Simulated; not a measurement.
# ErS2Rb, r2SCAN with spin-orbit coupling: a self-consistent calculation at fixed positions

Program: an electronic-structure code (development build), plane waves with its own PAW datasets. The cell is strained, with displaced atoms. It was generated, and needn't be a real material.

## Input

Lengths are in Å, energies in eV and positions fractional. Keys for the starting density, mixing and convergence are left out.

```yaml
crystal:
  lattice:
    - [4.035803, -0.061423, 0.033118]
    - [-2.071095, 3.478593, -0.021595]
    - [0.097986, -2.309562, 7.730723]
  atoms:
    - { symbol: Er, position: [0.502261, 0.976996, 0.484491], spin: 3, spin_axis: [0.01214, -0.28623, 0.95808] }
    - { symbol: S, position: [0.176591, 0.43246, 0.680905] }
    - { symbol: S, position: [0.734485, 0.546623, 0.344372] }
    - { symbol: Rb, position: [0.058385, 0.016653, 0.003839] }
kpoints:
  mp_grid: { grid: [5, 5, 3], shift: [0.0, 0.0, 0.5] }
magnetization:
  noncollinear: true
  spin_orbit: true
scf:
  occupations: { method: fermi_dirac, width: 0.0252 }
hamiltonian:
  pseudopotentials: { kind: paw_fr }
  xc: r2scan
basis:
  ecutwfc: 500
```

## Result

- Free energy: -17170.3832 eV per cell, -4292.5958 eV per atom (its zero depends on the PAW datasets)
- Energy extrapolated to zero smearing: -17170.3832 eV per cell
- Valence electrons: 43
- k-points at the start of the run: 75
- Spin: spinor wavefunctions
- Total spin moment of the cell: about (0.0, -0.8, 2.8) μB

Electrons near each atom are the smooth valence density's integral over a sphere (radii in Å: Er 1.40, S 1.32, Rb 1.40). The spheres may overlap, only waves up to 11 Å⁻¹ are summed, and the values aren't ionic charges. The spin moments are the program's own, under a smooth weight round each atom that overlaps its neighbours', so an atom can show some of a neighbour's spin and they needn't add up to the total.

| Atom | Electrons | Spin moment (x, y, z), μB |
|---|---|---|
| Er 1 | 19.95 | 0.03, -0.81, 2.71 |
| S 2 | 5.41 | 0.00, 0.00, 0.01 |
| S 3 | 5.58 | 0.00, -0.01, 0.01 |
| Rb 4 | 7.47 | 0.00, 0.00, 0.00 |

Long-wave Fourier components of the smooth valence density, as its integral over the cell times exp(-iG·r), in electrons:

| h k l | d, Å | Re | Im |
|---|---|---|---|
| 0 0 1 | 7.727 | -17.8 | -1.65 |
| 0 0 2 | 3.863 | 17.6 | 3.57 |
| 1 -1 0 | 3.481 | -9.48 | 1.44 |
| 0 1 -1 | 3.410 | -9.61 | -0.99 |
| 1 0 0 | 3.405 | -9.79 | -1.16 |
| 1 -1 1 | 3.391 | 13.9 | -3.18 |
| 0 1 0 | 3.301 | 13.8 | 1.31 |
| 1 0 -1 | 3.283 | 13.9 | -5.38 |
| 1 -1 -1 | 2.994 | 22.0 | -3.37 |
| 1 0 1 | 2.972 | 22.1 | 0.42 |
| 0 1 -2 | 2.966 | 22.5 | 0.00 |
| 1 -1 2 | 2.829 | -6.54 | -1.44 |
| 0 1 1 | 2.763 | -6.00 | -3.79 |
| 1 0 -2 | 2.744 | -6.68 | 3.13 |

This state isn't known to be the ground state. An open f shell has many self-consistent states, and a run often ends in a higher one.
